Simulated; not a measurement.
# B2Se2I2, a composed functional: a self-consistent calculation at fixed positions

Program: an electronic-structure code (development build), plane waves with its own PAW datasets. The cell is a known structure type with other elements put in, at an estimated volume. It was generated, and needn't be a real material.

## Input

Lengths are in Å, energies in eV and positions fractional. Keys for the starting density, mixing and convergence are left out.

```yaml
crystal:
  lattice:
    - [6.855379, 0.0, 0.0]
    - [0.370498, 5.401984, 3.560305]
    - [-1.06694, -0.919834, 3.560305]
  atoms:
    - { symbol: B, position: [0.75337, 0.51507, 0.61913] }
    - { symbol: B, position: [0.24663, 0.48493, 0.38087] }
    - { symbol: Se, position: [0.09445, 0.25352, 0.92048] }
    - { symbol: Se, position: [0.90555, 0.74648, 0.07952] }
    - { symbol: I, position: [0.63647, 0.20036, 0.21804] }
    - { symbol: I, position: [0.36353, 0.79964, 0.78196] }
kpoints:
  mp_grid: { grid: [3, 3, 5], shift: [0.5, 0.0, 0.5] }
magnetization:
  spin_polarized: false
scf:
  occupations: { method: fermi_dirac, width: 0.0881 }
  lower_state_search: "off"
hamiltonian:
  pseudopotentials: { kind: paw }
  xc: { exchange: pbe, correlation: none }
basis:
  ecutwfc: 420
```

## Result

- Free energy: -26012.8397 eV per cell, -4335.4733 eV per atom (its zero depends on the PAW datasets)
- Energy extrapolated to zero smearing: -26012.7678 eV per cell
- Valence electrons: 72
- k-points at the start of the run: 23
- Spin: not polarised

Electrons near each atom are the smooth valence density's integral over a sphere (radii in Å: B 1.15, Se 1.40, I 1.40). The spheres may overlap, only waves up to 11 Å⁻¹ are summed, and the values aren't ionic charges.

| Atom | Electrons |
|---|---|
| B 1 | 2.00 |
| B 2 | 2.00 |
| Se 3 | 14.65 |
| Se 4 | 14.65 |
| I 5 | 14.94 |
| I 6 | 14.94 |

Long-wave Fourier components of the smooth valence density, as its integral over the cell times exp(-iG·r), in electrons:

| h k l | d, Å | Re | Im |
|---|---|---|---|
| 1 0 0 | 6.508 | 4.65 | 0.00 |
| 0 1 0 | 6.121 | 3.63 | 0.00 |
| 1 1 0 | 4.840 | -2.03 | 0.00 |
| 1 -1 0 | 4.155 | -9.08 | 0.00 |
| 1 0 -1 | 3.561 | -7.05 | 0.00 |
| 0 1 1 | 3.560 | -7.05 | 0.00 |
| 0 0 1 | 3.479 | 23.0 | 0.00 |
| 1 -1 -1 | 3.476 | 23.0 | 0.00 |
| 2 0 0 | 3.254 | 2.67 | 0.00 |
| 2 1 0 | 3.073 | -38.4 | 0.00 |
| 0 2 0 | 3.060 | -36.1 | 0.00 |
| 1 2 0 | 2.947 | 2.72 | 0.00 |
| 1 1 1 | 2.860 | 17.4 | 0.00 |
| 2 0 -1 | 2.859 | 17.4 | 0.00 |

This state isn't known to be the ground state.
